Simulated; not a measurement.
# Tl2Cl8Cs2, a composed functional: a self-consistent calculation at fixed positions

Program: an electronic-structure code (development build), plane waves with its own PAW datasets. The cell is a known structure type with other elements put in, at an estimated volume, with no exact symmetry. It was generated, and needn't be a real material.

## Input

Lengths are in Å, energies in eV and positions fractional. Keys for the starting density, mixing and convergence are left out.

```yaml
crystal:
  lattice:
    - [0.08904256, 7.01161671, 0.20767334]
    - [6.704116, 0.08904256, 0.06488942]
    - [3.32442605, 3.31940883, -7.86546474]
  atoms:
    - { symbol: Tl, position: [0.394398, 0.130071, 0.742005] }
    - { symbol: Tl, position: [0.633151, 0.889672, 0.247724] }
    - { symbol: Cl, position: [0.718405, 0.365855, 0.585288] }
    - { symbol: Cl, position: [0.867944, 0.712481, 0.069396] }
    - { symbol: Cl, position: [0.205874, 0.05177, 0.578774] }
    - { symbol: Cl, position: [0.546552, 0.22419, 0.070493] }
    - { symbol: Cl, position: [0.309699, 0.6414, 0.419557] }
    - { symbol: Cl, position: [0.111046, 0.284084, 0.922825] }
    - { symbol: Cl, position: [0.808907, 0.929292, 0.404702] }
    - { symbol: Cl, position: [0.442288, 0.773359, 0.939385] }
    - { symbol: Cs, position: [0.858406, 0.627531, 0.747624] }
    - { symbol: Cs, position: [0.152848, 0.38814, 0.238006] }
kpoints:
  mp_grid: { grid: [3, 3, 3], shift: [0.5, 0.5, 0.5] }
magnetization:
  spin_polarized: false
scf:
  occupations: { method: fermi_dirac }
  lower_state_search: "off"
hamiltonian:
  pseudopotentials: { kind: paw }
  xc: { exchange: { rpbe: 0.77, pbe: 0.23 }, correlation: vwn5 }
basis:
  ecutwfc: 420
```

## Result

- Free energy: -43407.7164 eV per cell, -3617.3097 eV per atom (its zero depends on the PAW datasets)
- Energy extrapolated to zero smearing: -43407.7164 eV per cell
- Valence electrons: 100
- k-points at the start of the run: 14
- Spin: not polarised

Electrons near each atom are the smooth valence density's integral over a sphere (radii in Å: Tl 1.40, Cl 1.28, Cs 1.40). The spheres may overlap, only waves up to 11 Å⁻¹ are summed, and the values aren't ionic charges.

| Atom | Electrons |
|---|---|
| Tl 1 | 11.18 |
| Tl 2 | 11.34 |
| Cl 3 | 6.24 |
| Cl 4 | 6.25 |
| Cl 5 | 6.23 |
| Cl 6 | 6.26 |
| Cl 7 | 6.24 |
| Cl 8 | 6.22 |
| Cl 9 | 6.33 |
| Cl 10 | 6.24 |
| Cs 11 | 6.77 |
| Cs 12 | 6.77 |

Long-wave Fourier components of the smooth valence density, as its integral over the cell times exp(-iG·r), in electrons:

| h k l | d, Å | Re | Im |
|---|---|---|---|
| 0 0 1 | 7.990 | 1.28 | -0.48 |
| 1 0 0 | 6.554 | -9.94 | 1.33 |
| 1 0 1 | 6.280 | 6.97 | 0.47 |
| 0 1 0 | 6.219 | 8.34 | 0.38 |
| 0 1 1 | 6.142 | 8.97 | -1.41 |
| 1 1 1 | 4.903 | 2.21 | 0.67 |
| 1 -1 0 | 4.781 | 1.57 | -0.13 |
| 1 0 -1 | 4.363 | -10.7 | 0.48 |
| 1 1 0 | 4.283 | -25.9 | 1.88 |
| 0 1 -1 | 4.206 | -14.8 | 0.76 |
| 1 -1 -1 | 4.153 | -28.4 | 2.94 |
| 0 1 2 | 4.135 | -15.1 | 1.60 |
| 1 0 2 | 4.125 | 11.6 | -0.63 |
| 1 1 2 | 4.083 | 26.8 | -2.84 |

This state isn't known to be the ground state.
